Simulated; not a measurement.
# Ru2Na4O4, r2SCAN: a self-consistent calculation at fixed positions

Program: an electronic-structure code (development build), plane waves with its own PAW datasets. The cell is a known structure type with other elements put in, at an estimated volume. It was generated, and needn't be a real material.

## Input

Lengths are in Å, energies in eV and positions fractional. Keys for the starting density, mixing and convergence are left out.

```yaml
crystal:
  lattice:
    - [2.837, 0.0, 0.0]
    - [1.4185, -5.100565, 0.0]
    - [0.0, 0.0, -8.329916]
  atoms:
    - { symbol: Ru, position: [0.1219, 0.7562, 0.0] }
    - { symbol: Ru, position: [0.8781, 0.2438, 0.5] }
    - { symbol: Na, position: [0.3944, 0.2112, 0.1526] }
    - { symbol: Na, position: [0.6056, 0.7888, 0.6526] }
    - { symbol: Na, position: [0.1479, 0.7042, 0.3306] }
    - { symbol: Na, position: [0.8521, 0.2958, 0.8306] }
    - { symbol: O, position: [0.4799, 0.0402, 0.4099] }
    - { symbol: O, position: [0.5201, 0.9598, 0.9099] }
    - { symbol: O, position: [0.2795, 0.441, 0.5922] }
    - { symbol: O, position: [0.7205, 0.559, 0.0922] }
kpoints:
  mp_grid: { grid: [7, 4, 2], shift: [0.5, 0.5, 0.5] }
magnetization:
  spin_polarized: false
scf:
  occupations: { method: fermi_dirac, width: 0.0475 }
  lower_state_search: "off"
hamiltonian:
  pseudopotentials: { kind: paw }
  xc: r2scan
basis:
  ecutwfc: 500
```

## Result

- Free energy: -20009.2922 eV per cell, -2000.9292 eV per atom (its zero depends on the PAW datasets)
- Energy extrapolated to zero smearing: -20009.2640 eV per cell
- Valence electrons: 92
- k-points at the start of the run: 14
- Spin: not polarised

Electrons near each atom are the smooth valence density's integral over a sphere (radii in Å: Ru 1.40, Na 1.40, O 0.95). The spheres may overlap, only waves up to 11 Å⁻¹ are summed, and the values aren't ionic charges.

| Atom | Electrons |
|---|---|
| Ru 1 | 16.12 |
| Ru 2 | 16.12 |
| Na 3 | 8.51 |
| Na 4 | 8.51 |
| Na 5 | 8.48 |
| Na 6 | 8.48 |
| O 7 | 5.83 |
| O 8 | 5.83 |
| O 9 | 5.82 |
| O 10 | 5.82 |

Long-wave Fourier components of the smooth valence density, as its integral over the cell times exp(-iG·r), in electrons:

| h k l | d, Å | Re | Im |
|---|---|---|---|
| 0 1 0 | 5.101 | 0.79 | 0.00 |
| 0 1 1 | 4.350 | 1.35 | 14.6 |
| 0 1 -1 | 4.350 | -1.35 | 14.6 |
| 0 0 2 | 4.165 | 19.7 | -1.49 |
| 0 1 2 | 3.226 | 2.08 | 9.65 |
| 0 1 -2 | 3.226 | 2.08 | -9.65 |
| 1 0 0 | 2.733 | 0.53 | 0.00 |
| 1 1 0 | 2.733 | 0.53 | 0.00 |
| 1 0 1 | 2.597 | -11.1 | -3.81 |
| 1 0 -1 | 2.597 | 11.1 | -3.81 |
| 1 1 1 | 2.597 | 11.1 | 3.81 |
| 1 1 -1 | 2.597 | -11.1 | 3.81 |
| 0 2 0 | 2.550 | -24.5 | 0.00 |
| 0 1 3 | 2.439 | -2.86 | 37.3 |

This state isn't known to be the ground state.
